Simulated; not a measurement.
# RbO3Cl, r2SCAN: a self-consistent calculation at fixed positions

Program: an electronic-structure code (development build), plane waves with its own PAW datasets. The cell is strained, with displaced atoms. It was generated, and needn't be a real material.

## Input

Lengths are in Å, energies in eV and positions fractional. Keys for the starting density, mixing and convergence are left out.

```yaml
crystal:
  lattice:
    - [3.057077, 1.751702, 2.726469]
    - [-3.033336, 1.756455, 2.696857]
    - [0.015986, -3.504207, 2.709113]
  atoms:
    - { symbol: Rb, position: [0.997349, 0.996297, 0.994756] }
    - { symbol: O, position: [0.512748, 0.132898, 0.531497] }
    - { symbol: O, position: [0.525038, 0.52969, 0.138457] }
    - { symbol: O, position: [0.135567, 0.540162, 0.531374] }
    - { symbol: Cl, position: [0.478785, 0.45918, 0.473314] }
kpoints:
  mp_grid: { grid: [4, 4, 4], shift: [0.5, 0.5, 0.0] }
magnetization:
  spin_polarized: false
scf:
  occupations: { method: fermi_dirac }
  lower_state_search: "off"
hamiltonian:
  pseudopotentials: { kind: paw }
  xc: r2scan
basis:
  ecutwfc: 500
```

## Result

- Free energy: -6063.3801 eV per cell, -1212.6760 eV per atom (its zero depends on the PAW datasets)
- Energy extrapolated to zero smearing: -6063.3801 eV per cell
- Valence electrons: 34
- k-points at the start of the run: 32
- Spin: not polarised

Electrons near each atom are the smooth valence density's integral over a sphere (radii in Å: Rb 1.40, O 0.95, Cl 1.28). The spheres may overlap, only waves up to 11 Å⁻¹ are summed, and the values aren't ionic charges.

| Atom | Electrons |
|---|---|
| Rb 1 | 7.45 |
| O 2 | 5.96 |
| O 3 | 5.88 |
| O 4 | 5.81 |
| Cl 5 | 8.86 |

Long-wave Fourier components of the smooth valence density, as its integral over the cell times exp(-iG·r), in electrons:

| h k l | d, Å | Re | Im |
|---|---|---|---|
| 1 0 0 | 4.439 | -5.56 | -3.23 |
| 0 0 1 | 4.414 | -5.53 | -2.49 |
| 0 1 0 | 4.409 | -5.30 | -2.58 |
| 1 0 1 | 3.233 | 7.58 | 7.92 |
| 1 1 0 | 3.218 | 7.16 | 7.66 |
| 0 1 1 | 3.205 | 7.16 | 7.54 |
| 1 -1 0 | 3.045 | 4.86 | -0.84 |
| 0 1 -1 | 3.040 | 4.74 | -0.17 |
| 1 0 -1 | 3.036 | 4.85 | 0.15 |
| 1 1 1 | 2.711 | 5.69 | -12.6 |
| 1 -1 1 | 2.514 | 9.47 | -3.58 |
| 1 1 -1 | 2.502 | 9.55 | -4.09 |
| 1 -1 -1 | 2.499 | 9.14 | 5.17 |
| 2 0 0 | 2.219 | 10.3 | -4.71 |

This state isn't known to be the ground state.
